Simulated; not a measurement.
# Tl3, r2SCAN: a self-consistent calculation at fixed positions

Program: an electronic-structure code (development build), plane waves with its own PAW datasets. The cell is a crystal's, with a point defect. It was generated, and needn't be a real material.

## Input

Lengths are in Å, energies in eV and positions fractional. Keys for the starting density, mixing and convergence are left out.

```yaml
crystal:
  lattice:
    - [4.701463, 0.018516, 0.029051]
    - [0.018516, 4.68397, -0.206253]
    - [0.029051, -0.206253, 4.680964]
  atoms:
    - { symbol: Tl, position: [0.990065, 0.505072, 0.49911] }
    - { symbol: Tl, position: [0.520793, 0.978323, 0.552468] }
    - { symbol: Tl, position: [0.522277, 0.517538, 0.997434] }
kpoints:
  mp_grid: { grid: [4, 4, 4], shift: [0.5, 0.5, 0.0] }
magnetization:
  spin_polarized: false
scf:
  occupations: { method: fermi_dirac, width: 0.0357 }
  lower_state_search: "off"
hamiltonian:
  pseudopotentials: { kind: paw }
  xc: r2scan
basis:
  ecutwfc: 500
```

## Result

- Free energy: -34375.1921 eV per cell, -11458.3974 eV per atom (its zero depends on the PAW datasets)
- Energy extrapolated to zero smearing: -34375.1871 eV per cell
- Valence electrons: 39
- k-points at the start of the run: 32
- Spin: not polarised

Electrons near each atom are the smooth valence density's integral over a sphere (radii in Å: Tl 1.40). The spheres may overlap, only waves up to 11 Å⁻¹ are summed, and the values aren't ionic charges.

| Atom | Electrons |
|---|---|
| Tl 1 | 11.25 |
| Tl 2 | 11.27 |
| Tl 3 | 11.26 |

Long-wave Fourier components of the smooth valence density, as its integral over the cell times exp(-iG·r), in electrons:

| h k l | d, Å | Re | Im |
|---|---|---|---|
| 1 0 0 | 4.701 | -9.61 | 3.23 |
| 0 1 0 | 4.670 | -9.73 | 2.69 |
| 0 0 1 | 4.667 | -9.28 | 3.26 |
| 0 1 -1 | 3.457 | -6.99 | -2.86 |
| 1 0 1 | 3.334 | -8.37 | -2.99 |
| 1 1 0 | 3.328 | -7.83 | -2.18 |
| 1 -1 0 | 3.299 | -7.22 | 1.06 |
| 1 0 -1 | 3.291 | -7.60 | 2.25 |
| 0 1 1 | 3.165 | -7.08 | 1.89 |
| 1 -1 1 | 2.789 | 17.9 | -3.03 |
| 1 1 -1 | 2.781 | 18.4 | 0.57 |
| 1 1 1 | 2.643 | 17.4 | -3.07 |
| 1 -1 -1 | 2.608 | 17.5 | 0.62 |
| 2 0 0 | 2.350 | 14.7 | -2.09 |

This state isn't known to be the ground state.
